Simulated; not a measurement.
# O4I2Bi2Ba2, r2SCAN: a self-consistent calculation at fixed positions

Program: an electronic-structure code (development build), plane waves with its own PAW datasets. The cell matches entry 1533337 of the Crystallography Open Database, at 0.972 times its volume per atom.

## Input

Lengths are in Å, energies in eV and positions fractional. Keys for the starting density, mixing and convergence are left out.

```yaml
crystal:
  lattice:
    - [5.99265, 0.0, 0.0]
    - [2.996325, -6.945657, 0.0]
    - [0.0, 0.0, -5.766782]
  atoms:
    - { symbol: O, position: [0.251, 0.0, 0.0] }
    - { symbol: O, position: [0.749, 0.0, 0.5] }
    - { symbol: O, position: [0.749, 0.0, 0.0] }
    - { symbol: O, position: [0.251, 0.0, 0.5] }
    - { symbol: I, position: [0.748, 0.504, 0.75] }
    - { symbol: I, position: [0.252, 0.496, 0.25] }
    - { symbol: Bi, position: [0.0689, 0.8622, 0.75] }
    - { symbol: Bi, position: [0.9311, 0.1378, 0.25] }
    - { symbol: Ba, position: [0.3971, 0.2058, 0.75] }
    - { symbol: Ba, position: [0.6029, 0.7942, 0.25] }
kpoints:
  mp_grid: { grid: [3, 3, 3], shift: [0.0, 0.0, 0.0] }
magnetization:
  spin_polarized: false
scf:
  occupations: { method: fermi_dirac, width: 0.0545 }
  lower_state_search: "off"
hamiltonian:
  pseudopotentials: { kind: paw }
  xc: r2scan
basis:
  ecutwfc: 500
```

## Result

- Free energy: -54090.3544 eV per cell, -5409.0354 eV per atom (its zero depends on the PAW datasets)
- Energy extrapolated to zero smearing: -54090.3544 eV per cell
- Valence electrons: 108
- k-points at the start of the run: 8
- Spin: not polarised

Electrons near each atom are the smooth valence density's integral over a sphere (radii in Å: O 0.95, I 1.40, Bi 1.40, Ba 1.40). The spheres may overlap, only waves up to 11 Å⁻¹ are summed, and the values aren't ionic charges.

| Atom | Electrons |
|---|---|
| O 1 | 5.67 |
| O 2 | 5.67 |
| O 3 | 5.67 |
| O 4 | 5.67 |
| I 5 | 15.17 |
| I 6 | 15.17 |
| Bi 7 | 12.65 |
| Bi 8 | 12.65 |
| Ba 9 | 7.45 |
| Ba 10 | 7.45 |

Long-wave Fourier components of the smooth valence density, as the integral over the cell of the density times exp(-iG·r), in electrons:

| h k l | d, Å | Re | Im |
|---|---|---|---|
| 0 1 0 | 6.946 | 13.6 | 0.00 |
| 1 0 0 | 5.503 | 9.87 | 0.00 |
| 1 1 0 | 5.503 | 9.87 | 0.00 |
| 0 1 1 | 4.437 | -5.65 | 0.00 |
| 0 1 -1 | 4.437 | 5.65 | 0.00 |
| 1 0 1 | 3.981 | -10.2 | 0.00 |
| 1 0 -1 | 3.981 | 10.2 | 0.00 |
| 1 1 1 | 3.981 | 10.2 | 0.00 |
| 1 1 -1 | 3.981 | -10.2 | 0.00 |
| 1 2 0 | 3.664 | 9.06 | 0.00 |
| 1 -1 0 | 3.664 | 9.06 | 0.00 |
| 0 2 0 | 3.473 | 32.0 | 0.00 |
| 1 2 1 | 3.093 | -43.3 | 0.00 |
| 1 2 -1 | 3.093 | 43.3 | 0.00 |

This state isn't known to be the ground state.
